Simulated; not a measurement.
# S4As4Ni4, PBE: a self-consistent calculation at fixed positions

Program: an electronic-structure code (development build), plane waves with its own PAW datasets. The cell is strained, with displaced atoms. It was generated, and needn't be a real material.

## Input

Lengths are in Å, energies in eV and positions fractional. Keys for the starting density, mixing and convergence are left out.

```yaml
crystal:
  lattice:
    - [5.526307, -0.018795, -0.181582]
    - [-0.018795, 5.573159, 0.017196]
    - [-0.181582, 0.017196, 5.757358]
  atoms:
    - { symbol: S, position: [0.608816, 0.641436, 0.640918] }
    - { symbol: S, position: [0.862902, 0.352204, 0.113799] }
    - { symbol: S, position: [0.124783, 0.823984, 0.332235] }
    - { symbol: S, position: [0.363789, 0.133107, 0.86808] }
    - { symbol: As, position: [0.414631, 0.401158, 0.450031] }
    - { symbol: As, position: [0.061901, 0.5959, 0.93319] }
    - { symbol: As, position: [0.924809, 0.068837, 0.547492] }
    - { symbol: As, position: [0.580109, 0.932156, 0.089761] }
    - { symbol: Ni, position: [0.997029, 0.974395, 0.98128] }
    - { symbol: Ni, position: [0.495575, 0.02165, 0.519696] }
    - { symbol: Ni, position: [0.456935, 0.51441, 0.025834] }
    - { symbol: Ni, position: [0.975915, 0.521593, 0.495464] }
kpoints:
  mp_grid: { grid: [3, 3, 3], shift: [0.0, 0.0, 0.5] }
magnetization:
  spin_polarized: false
scf:
  occupations: { method: fermi_dirac }
  lower_state_search: "off"
hamiltonian:
  pseudopotentials: { kind: paw }
  xc: pbe
basis:
  ecutwfc: 420
```

## Result

- Free energy: -46391.0434 eV per cell, -3865.9203 eV per atom (its zero depends on the PAW datasets)
- Energy extrapolated to zero smearing: -46390.9425 eV per cell
- Valence electrons: 156
- k-points at the start of the run: 14
- Spin: not polarised

Electrons near each atom are the smooth valence density's integral over a sphere (radii in Å: S 1.32, As 1.40, Ni 1.38). The spheres may overlap, only waves up to 11 Å⁻¹ are summed, and the values aren't ionic charges.

| Atom | Electrons |
|---|---|
| S 1 | 5.74 |
| S 2 | 5.63 |
| S 3 | 5.70 |
| S 4 | 5.75 |
| As 5 | 14.58 |
| As 6 | 14.63 |
| As 7 | 14.18 |
| As 8 | 14.41 |
| Ni 9 | 18.15 |
| Ni 10 | 18.08 |
| Ni 11 | 17.84 |
| Ni 12 | 17.96 |

Long-wave Fourier components of the smooth valence density, as the integral over the cell of the density times exp(-iG·r), in electrons:

| h k l | d, Å | Re | Im |
|---|---|---|---|
| 0 0 1 | 5.748 | -0.71 | -1.10 |
| 0 1 0 | 5.573 | 1.66 | 4.45 |
| 1 0 0 | 5.518 | 1.11 | -1.79 |
| 1 0 -1 | 4.115 | 1.65 | -14.3 |
| 0 1 1 | 4.013 | 0.04 | 20.5 |
| 0 1 -1 | 3.990 | -0.34 | 14.5 |
| 1 -1 0 | 3.934 | -0.64 | 5.39 |
| 1 1 0 | 3.908 | -1.47 | 22.4 |
| 1 0 1 | 3.859 | 2.82 | 5.84 |
| 1 -1 -1 | 3.325 | 16.7 | 5.19 |
| 1 1 -1 | 3.296 | 23.7 | 3.95 |
| 1 -1 1 | 3.173 | 23.4 | 7.40 |
| 1 1 1 | 3.171 | 25.2 | 0.34 |
| 0 0 2 | 2.874 | 76.8 | -5.19 |

This state isn't known to be the ground state. Spin polarisation was switched off, and a magnetic state may lie much lower.
